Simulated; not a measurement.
# S4GeAgCu2, r2SCAN: a self-consistent calculation at fixed positions

Program: an electronic-structure code (development build), plane waves with its own PAW datasets. The cell is a known structure type with other elements put in, then strained and with its atoms displaced. It was generated, and needn't be a real material.

## Input

Lengths are in Å, energies in eV and positions fractional. Keys for the starting density, mixing and convergence are left out.

```yaml
crystal:
  lattice:
    - [0.053138, 5.476443, -0.019301]
    - [5.511608, 0.053138, -0.002508]
    - [2.784783, 2.783332, -5.351271]
  atoms:
    - { symbol: S, position: [0.410968, 0.407611, 0.720843] }
    - { symbol: S, position: [0.598144, 0.142375, 0.260046] }
    - { symbol: S, position: [0.848401, 0.866668, 0.750401] }
    - { symbol: S, position: [0.137876, 0.606645, 0.2712] }
    - { symbol: Ge, position: [0.496102, 0.500708, 0.006456] }
    - { symbol: Ag, position: [0.006719, 0.981037, 0.984837] }
    - { symbol: Cu, position: [0.746811, 0.25479, 0.498043] }
    - { symbol: Cu, position: [0.264368, 0.756847, 0.485628] }
kpoints:
  mp_grid: { grid: [4, 4, 4], shift: [0.0, 0.0, 0.5] }
magnetization:
  spin_polarized: false
scf:
  occupations: { method: fermi_dirac, width: 0.1438 }
  lower_state_search: "off"
hamiltonian:
  pseudopotentials: { kind: paw }
  xc: r2scan
basis:
  ecutwfc: 500
```

## Result

- Free energy: -28795.3500 eV per cell, -3599.4188 eV per atom (its zero depends on the PAW datasets)
- Energy extrapolated to zero smearing: -28795.2161 eV per cell
- Valence electrons: 95
- k-points at the start of the run: 32
- Spin: not polarised

Electrons near each atom are the smooth valence density's integral over a sphere (radii in Å: S 1.32, Ge 1.40, Ag 1.40, Cu 1.40). The spheres may overlap, only waves up to 11 Å⁻¹ are summed, and the values aren't ionic charges.

| Atom | Electrons |
|---|---|
| S 1 | 5.39 |
| S 2 | 5.43 |
| S 3 | 5.46 |
| S 4 | 5.45 |
| Ge 5 | 13.16 |
| Ag 6 | 18.12 |
| Cu 7 | 18.70 |
| Cu 8 | 18.68 |

Long-wave Fourier components of the smooth valence density, as its integral over the cell times exp(-iG·r), in electrons:

| h k l | d, Å | Re | Im |
|---|---|---|---|
| 0 0 1 | 5.340 | -7.73 | -0.70 |
| 0 1 1 | 4.899 | 4.45 | 4.26 |
| 0 1 0 | 4.896 | 3.02 | 2.11 |
| 1 0 1 | 4.886 | 3.34 | 1.42 |
| 1 0 0 | 4.859 | 0.53 | -0.45 |
| 1 1 1 | 3.922 | -6.55 | 2.69 |
| 1 -1 0 | 3.847 | -6.54 | -2.04 |
| 1 1 2 | 3.170 | 51.8 | -7.49 |
| 1 1 0 | 3.153 | 52.7 | 10.1 |
| 1 -1 1 | 3.128 | 51.8 | 11.5 |
| 1 -1 -1 | 3.115 | 52.2 | -14.9 |
| 1 0 2 | 2.994 | 4.58 | 3.03 |
| 0 1 2 | 2.991 | 0.46 | 4.84 |
| 0 1 -1 | 2.989 | 3.37 | 0.26 |

This state isn't known to be the ground state.
